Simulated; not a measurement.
# TbMo6S8, a composed functional: a self-consistent calculation at fixed positions

Program: an electronic-structure code (development build), plane waves with its own PAW datasets. The cell is a known structure type with other elements put in, then strained and with its atoms displaced. It was generated, and needn't be a real material.

## Input

Lengths are in Å, energies in eV and positions fractional. Keys for the starting density, mixing and convergence are left out.

```yaml
crystal:
  lattice:
    - [4.461951, 2.67547, 3.632119]
    - [-4.307932, 2.569362, 3.520407]
    - [-0.014883, -5.215435, 3.555816]
  atoms:
    - { symbol: Tb, position: [0.992837, 0.995879, 0.998446] }
    - { symbol: Mo, position: [0.432661, 0.227091, 0.54941] }
    - { symbol: Mo, position: [0.559371, 0.42142, 0.211684] }
    - { symbol: Mo, position: [0.239263, 0.551977, 0.412593] }
    - { symbol: Mo, position: [0.579301, 0.782889, 0.444675] }
    - { symbol: Mo, position: [0.446284, 0.566043, 0.752012] }
    - { symbol: Mo, position: [0.790029, 0.437533, 0.573865] }
    - { symbol: S, position: [0.147535, 0.348508, 0.738916] }
    - { symbol: S, position: [0.770475, 0.135696, 0.371211] }
    - { symbol: S, position: [0.345821, 0.7487, 0.113407] }
    - { symbol: S, position: [0.864974, 0.642729, 0.23711] }
    - { symbol: S, position: [0.235254, 0.876431, 0.637515] }
    - { symbol: S, position: [0.628399, 0.247776, 0.860554] }
    - { symbol: S, position: [0.226111, 0.217132, 0.233722] }
    - { symbol: S, position: [0.750559, 0.767805, 0.759077] }
kpoints:
  mp_grid: { grid: [3, 3, 3], shift: [0.0, 0.5, 0.5] }
magnetization:
  spin_polarized: false
scf:
  occupations: { method: fermi_dirac }
  lower_state_search: "off"
hamiltonian:
  pseudopotentials: { kind: paw }
  xc: { exchange: { slater: 0.32, rpbe: 0.68 }, correlation: lda }
basis:
  ecutwfc: 420
```

## Result

- Free energy: -46919.3061 eV per cell, -3127.9537 eV per atom (its zero depends on the PAW datasets)
- Energy extrapolated to zero smearing: -46918.9118 eV per cell
- Valence electrons: 151
- k-points at the start of the run: 14
- Spin: not polarised

Electrons near each atom are the smooth valence density's integral over a sphere (radii in Å: Tb 1.40, Mo 1.40, S 1.32). The spheres may overlap, only waves up to 11 Å⁻¹ are summed, and the values aren't ionic charges.

| Atom | Electrons |
|---|---|
| Tb 1 | 17.04 |
| Mo 2 | 13.55 |
| Mo 3 | 13.19 |
| Mo 4 | 13.39 |
| Mo 5 | 13.28 |
| Mo 6 | 13.57 |
| Mo 7 | 13.32 |
| S 8 | 5.75 |
| S 9 | 5.77 |
| S 10 | 5.62 |
| S 11 | 5.63 |
| S 12 | 5.61 |
| S 13 | 5.79 |
| S 14 | 5.77 |
| S 15 | 5.92 |

Long-wave Fourier components of the smooth valence density, as its integral over the cell times exp(-iG·r), in electrons:

| h k l | d, Å | Re | Im |
|---|---|---|---|
| 1 0 0 | 6.342 | -22.1 | 0.85 |
| 0 0 1 | 6.309 | -23.2 | -0.04 |
| 0 1 0 | 6.126 | -20.9 | -1.60 |
| 1 0 -1 | 4.535 | 23.4 | 1.13 |
| 0 1 -1 | 4.441 | 21.5 | 1.08 |
| 1 1 0 | 4.430 | 24.0 | 1.44 |
| 1 0 1 | 4.413 | 22.9 | -0.67 |
| 1 -1 0 | 4.383 | 23.3 | 0.22 |
| 0 1 1 | 4.350 | 23.2 | 1.48 |
| 1 1 -1 | 3.685 | 17.7 | 1.04 |
| 1 -1 -1 | 3.606 | 17.1 | -3.05 |
| 1 -1 1 | 3.593 | 17.3 | -1.73 |
| 1 1 1 | 3.568 | 25.7 | 1.06 |
| 2 0 0 | 3.171 | 5.38 | 2.04 |

This state isn't known to be the ground state.
